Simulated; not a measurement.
# Nd2K2Pd8, PBE: a self-consistent calculation at fixed positions

Program: an electronic-structure code (development build), plane waves with its own PAW datasets. The cell is a slab in vacuum. It was generated, and needn't be a real material.

## Input

Lengths are in Å, energies in eV and positions fractional. Keys for the starting density, mixing and convergence are left out.

```yaml
crystal:
  lattice:
    - [9.535703, 0.0, 0.0]
    - [0.029388, -6.061642, 0.0]
    - [0.0, 0.0, 15.469115]
  atoms:
    - { symbol: Nd, position: [0.802935, 0.249164, 0.233134] }
    - { symbol: Nd, position: [0.607704, 0.746676, 0.072215] }
    - { symbol: K, position: [0.096349, 0.244139, 0.078014] }
    - { symbol: K, position: [0.299244, 0.781803, 0.222477] }
    - { symbol: Pd, position: [0.875331, 0.587642, 0.119964] }
    - { symbol: Pd, position: [0.05758, 0.390348, 0.2588] }
    - { symbol: Pd, position: [0.965883, 0.883683, 0.19523] }
    - { symbol: Pd, position: [0.786666, 0.088393, 0.056684] }
    - { symbol: Pd, position: [0.319454, 0.588053, 0.044564] }
    - { symbol: Pd, position: [0.535719, 0.365732, 0.193018] }
    - { symbol: Pd, position: [0.615107, 0.885684, 0.264257] }
    - { symbol: Pd, position: [0.415278, 0.107972, 0.098624] }
kpoints:
  mp_grid: { grid: [2, 3, 1], shift: [0.0, 0.0, 0.0] }
magnetization:
  spin_polarized: false
scf:
  occupations: { method: fermi_dirac }
  lower_state_search: "off"
hamiltonian:
  pseudopotentials: { kind: paw }
  xc: pbe
basis:
  ecutwfc: 420
```

## Result

- Free energy: -73512.1346 eV per cell, -6126.0112 eV per atom (its zero depends on the PAW datasets)
- Energy extrapolated to zero smearing: -73511.4293 eV per cell
- Valence electrons: 190
- k-points at the start of the run: 4
- Spin: not polarised

Electrons near each atom are the smooth valence density's integral over a sphere (radii in Å: Nd 1.40, K 1.40, Pd 1.40). The spheres may overlap, only waves up to 11 Å⁻¹ are summed, and the values aren't ionic charges.

| Atom | Electrons |
|---|---|
| Nd 1 | 11.70 |
| Nd 2 | 11.56 |
| K 3 | 7.93 |
| K 4 | 7.90 |
| Pd 5 | 17.35 |
| Pd 6 | 17.13 |
| Pd 7 | 17.29 |
| Pd 8 | 17.14 |
| Pd 9 | 17.06 |
| Pd 10 | 17.20 |
| Pd 11 | 17.05 |
| Pd 12 | 17.18 |

Long-wave Fourier components of the smooth valence density, as its integral over the cell times exp(-iG·r), in electrons:

| h k l | d, Å | Re | Im |
|---|---|---|---|
| 0 0 1 | 15.469 | 93.3 | -134 |
| 1 0 0 | 9.536 | -4.23 | 24.7 |
| 1 0 1 | 8.117 | 12.9 | 4.17 |
| 1 0 -1 | 8.117 | -31.1 | 9.88 |
| 0 0 2 | 7.735 | -33.0 | -91.2 |
| 0 1 0 | 6.062 | 1.43 | -2.79 |
| 1 0 2 | 6.007 | -2.27 | -9.82 |
| 1 0 -2 | 6.007 | -24.7 | -18.9 |
| 0 1 1 | 5.644 | -3.78 | -0.95 |
| 0 1 -1 | 5.644 | 3.92 | 1.82 |
| 0 0 3 | 5.156 | -21.0 | -7.67 |
| 1 1 0 | 5.127 | -9.06 | 13.9 |
| 1 -1 0 | 5.104 | -10.5 | 25.6 |
| 1 1 1 | 4.867 | 9.35 | 21.9 |

This state isn't known to be the ground state.
